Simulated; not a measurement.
# CoO, PBE +U: a self-consistent calculation at fixed positions

Program: an electronic-structure code (development build), plane waves with its own PAW datasets. The cell is a known structure type with other elements put in, at an estimated volume. It was generated, and needn't be a real material.

## Input

Lengths are in Å, energies in eV and positions fractional. Keys for the starting density, mixing and convergence are left out.

```yaml
crystal:
  lattice:
    - [0.0, 2.26284274, 2.26284274]
    - [2.26284274, 0.0, 2.26284274]
    - [2.26284274, 2.26284274, 0.0]
  atoms:
    - { symbol: Co, position: [0.0, 0.0, 0.0], spin: 3.0 }
    - { symbol: O, position: [0.25, 0.25, 0.25] }
kpoints:
  mp_grid: { grid: [7, 7, 7], shift: [0.0, 0.0, 0.0] }
magnetization:
  spin_polarized: true
scf:
  occupations: { method: gaussian, width: 0.0701 }
hamiltonian:
  pseudopotentials: { kind: paw }
  xc: pbe
  hubbard:
    projectors: all-electron-ortho-atomic
    sites: [{ species: Co, l: d, u_eff: 6.98 }]
basis:
  ecutwfc: 420
```

## Result

- Free energy: -5690.9105 eV per cell, -2845.4552 eV per atom (its zero depends on the PAW datasets)
- Energy extrapolated to zero smearing: -5690.9105 eV per cell
- Valence electrons: 23
- k-points at the start of the run: 20
- Spin: collinear
- Total spin moment of the cell: about 3.0 μB

Electrons near each atom are the smooth valence density's integral over a sphere (radii in Å: Co 1.39, O 0.95). The spheres may overlap, only waves up to 11 Å⁻¹ are summed, and the values aren't ionic charges. The spin moments are the program's own, from other spheres that don't overlap.

| Atom | Electrons | Spin moment, μB |
|---|---|---|
| Co 1 | 16.83 | 2.52 |
| O 2 | 5.79 | 0.13 |

Eigenvalues of the Hubbard occupation matrices (spin up; spin down):

- Co 1 3d: 0.99 0.99 0.99 1.00 1.00; 0.08 0.08 0.08 0.99 0.99

Long-wave Fourier components of the smooth valence density, as its integral over the cell times exp(-iG·r), in electrons:

| h k l | d, Å | Re | Im |
|---|---|---|---|
| 0 0 1 | 2.613 | 11.5 | -4.13 |
| 0 1 0 | 2.613 | 11.5 | -4.13 |
| 1 0 0 | 2.613 | 11.5 | -4.13 |
| 1 1 1 | 2.613 | 11.5 | 4.13 |
| 0 1 1 | 2.263 | 7.06 | 0.00 |
| 1 0 1 | 2.263 | 7.06 | 0.00 |
| 1 1 0 | 2.263 | 7.06 | 0.00 |
| 1 2 1 | 1.600 | 9.75 | 0.00 |
| 2 1 1 | 1.600 | 9.75 | 0.00 |
| 0 1 -1 | 1.600 | 9.75 | 0.00 |
| 1 0 -1 | 1.600 | 9.75 | 0.00 |
| 1 1 2 | 1.600 | 9.75 | 0.00 |
| 1 -1 0 | 1.600 | 9.75 | 0.00 |
| 0 1 2 | 1.365 | 6.30 | 1.40 |

This state isn't known to be the ground state.
